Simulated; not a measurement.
# Pd5Lu2Tl, ωPBEh: a self-consistent calculation at fixed positions

Program: an electronic-structure code (development build), plane waves with its own PAW datasets. The cell is a known structure type with other elements put in, at an estimated volume. It was generated, and needn't be a real material.

## Input

Lengths are in Å, energies in eV and positions fractional. Keys for the starting density, mixing and convergence are left out.

```yaml
crystal:
  lattice:
    - [0.0, 3.844206, 0.0]
    - [3.844206, 0.0, 0.0]
    - [1.922103, 1.922103, -9.277989]
  atoms:
    - { symbol: Pd, position: [0.0, 0.0, 0.0] }
    - { symbol: Lu, position: [0.18277, 0.18277, 0.63446] }
    - { symbol: Lu, position: [0.81723, 0.81723, 0.36554] }
    - { symbol: Pd, position: [0.58894, 0.08894, 0.82212] }
    - { symbol: Pd, position: [0.08894, 0.58894, 0.82212] }
    - { symbol: Pd, position: [0.41106, 0.91106, 0.17788] }
    - { symbol: Pd, position: [0.91106, 0.41106, 0.17788] }
    - { symbol: Tl, position: [0.5, 0.5, 0.0] }
kpoints:
  mp_grid: { grid: [3, 3, 1], shift: [0, 0, 0] }
magnetization:
  spin_polarized: false
scf:
  occupations: { method: fermi_dirac }
hamiltonian:
  pseudopotentials: { kind: paw }
  xc: wpbeh
basis:
  ecutwfc: 420
```

## Result

The hybrid ran on the mesh above. Its free energy and density were then corrected to a 5×5×2 mesh, by adding the change that a PBE run showed between the two meshes.

- Free energy: -75744.5021 eV per cell, -9468.0628 eV per atom (its zero depends on the PAW datasets)
- Valence electrons: 153
- k-points at the start of the run: 4
- Spin: not polarised

Electrons near each atom are the smooth valence density's integral over a sphere (radii in Å: Pd 1.40, Lu 1.40, Tl 1.40). The spheres may overlap, only waves up to 11 Å⁻¹ are summed, and the values aren't ionic charges.

| Atom | Electrons |
|---|---|
| Pd 1 | 18.16 |
| Lu 2 | 23.06 |
| Lu 3 | 23.06 |
| Pd 4 | 17.93 |
| Pd 5 | 17.93 |
| Pd 6 | 17.93 |
| Pd 7 | 17.93 |
| Tl 8 | 12.13 |

Long-wave Fourier components of the smooth valence density, as its integral over the cell times exp(-iG·r), in electrons:

| h k l | d, Å | Re | Im |
|---|---|---|---|
| 0 0 1 | 9.278 | 27.7 | 0.00 |
| 0 0 2 | 4.639 | -17.3 | 0.00 |
| 0 1 0 | 3.764 | 20.9 | 0.00 |
| 0 1 1 | 3.764 | 20.9 | 0.00 |
| 1 0 0 | 3.764 | 20.9 | 0.00 |
| 1 0 1 | 3.764 | 20.9 | 0.00 |
| 0 1 2 | 3.265 | -29.3 | 0.00 |
| 0 1 -1 | 3.265 | -29.3 | 0.00 |
| 1 0 2 | 3.265 | -29.3 | 0.00 |
| 1 0 -1 | 3.265 | -29.3 | 0.00 |
| 0 0 3 | 3.093 | 1.09 | 0.00 |
| 1 1 1 | 2.718 | 6.35 | 0.00 |
| 1 -1 0 | 2.718 | 6.33 | 0.00 |
| 0 1 3 | 2.670 | 31.9 | 0.00 |

This state isn't known to be the ground state.
